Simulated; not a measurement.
# O2N4H8C2, r2SCAN: a self-consistent calculation at fixed positions

Program: an electronic-structure code (development build), plane waves with its own PAW datasets. The cell is disordered. It was generated, and needn't be a real material.

## Input

Lengths are in Å, energies in eV and positions fractional. Keys for the starting density, mixing and convergence are left out.

```yaml
crystal:
  lattice:
    - [5.296593, 0.342934, 0.332681]
    - [0.412084, 5.395628, 0.121731]
    - [0.082887, 0.843908, 5.542483]
  atoms:
    - { symbol: O, position: [0.065528, 0.201081, 0.845656] }
    - { symbol: O, position: [0.870628, 0.137663, 0.501047] }
    - { symbol: "N", position: [0.497753, 0.381618, 0.321067] }
    - { symbol: "N", position: [0.072362, 0.894106, 0.199112] }
    - { symbol: "N", position: [0.548944, 0.669942, 0.616282] }
    - { symbol: "N", position: [0.105657, 0.550273, 0.534354] }
    - { symbol: H, position: [0.397232, 0.010286, 0.317448] }
    - { symbol: H, position: [0.427017, 0.097613, 0.701784] }
    - { symbol: H, position: [0.375929, 0.781621, 0.960926] }
    - { symbol: H, position: [0.21785, 0.934425, 0.587244] }
    - { symbol: H, position: [0.114793, 0.713761, 0.840842] }
    - { symbol: H, position: [0.663105, 0.295081, 0.778246] }
    - { symbol: H, position: [0.484507, 0.177528, 0.03777] }
    - { symbol: H, position: [0.315176, 0.471679, 0.989448] }
    - { symbol: C, position: [0.744358, 0.895139, 0.898697] }
    - { symbol: C, position: [0.933032, 0.478997, 0.152019] }
kpoints:
  mp_grid: { grid: [4, 4, 3], shift: [0.0, 0.5, 0.0] }
magnetization:
  spin_polarized: false
scf:
  occupations: { method: gaussian, width: 0.0364 }
  lower_state_search: "off"
hamiltonian:
  pseudopotentials: { kind: paw }
  xc: r2scan
basis:
  ecutwfc: 500
```

## Result

- Free energy: -3253.2132 eV per cell, -203.3258 eV per atom (its zero depends on the PAW datasets)
- Energy extrapolated to zero smearing: -3253.2102 eV per cell
- Valence electrons: 48
- k-points at the start of the run: 24
- Spin: not polarised

Electrons near each atom are the smooth valence density's integral over a sphere (radii in Å: O 0.95, N 1.02, H 0.66, C 1.06). The spheres may overlap, only waves up to 11 Å⁻¹ are summed, and the values aren't ionic charges.

| Atom | Electrons |
|---|---|
| O 1 | 5.20 |
| O 2 | 5.17 |
| N 3 | 4.06 |
| N 4 | 4.06 |
| N 5 | 4.09 |
| N 6 | 4.02 |
| H 7 | 0.38 |
| H 8 | 0.37 |
| H 9 | 0.40 |
| H 10 | 0.37 |
| H 11 | 0.41 |
| H 12 | 0.37 |
| H 13 | 0.42 |
| H 14 | 0.41 |
| C 15 | 2.86 |
| C 16 | 2.77 |

Long-wave Fourier components of the smooth valence density, as its integral over the cell times exp(-iG·r), in electrons:

| h k l | d, Å | Re | Im |
|---|---|---|---|
| 0 0 1 | 5.511 | -4.28 | 1.56 |
| 0 1 0 | 5.286 | 0.06 | -3.16 |
| 1 0 0 | 5.254 | 7.62 | 0.17 |
| 0 1 1 | 4.171 | 3.68 | 2.71 |
| 1 1 0 | 3.993 | 5.90 | -1.07 |
| 1 0 1 | 3.929 | 1.31 | -1.29 |
| 1 0 -1 | 3.688 | 2.75 | -1.92 |
| 0 1 -1 | 3.537 | 3.18 | -1.48 |
| 1 1 1 | 3.534 | 0.40 | -5.50 |
| 1 -1 0 | 3.507 | 3.11 | 5.65 |
| 1 -1 -1 | 3.052 | 12.0 | -4.90 |
| 1 1 -1 | 2.998 | -10.3 | 2.54 |
| 1 -1 1 | 2.874 | -7.16 | -2.02 |
| 0 0 2 | 2.756 | 1.57 | 0.59 |

This state isn't known to be the ground state.
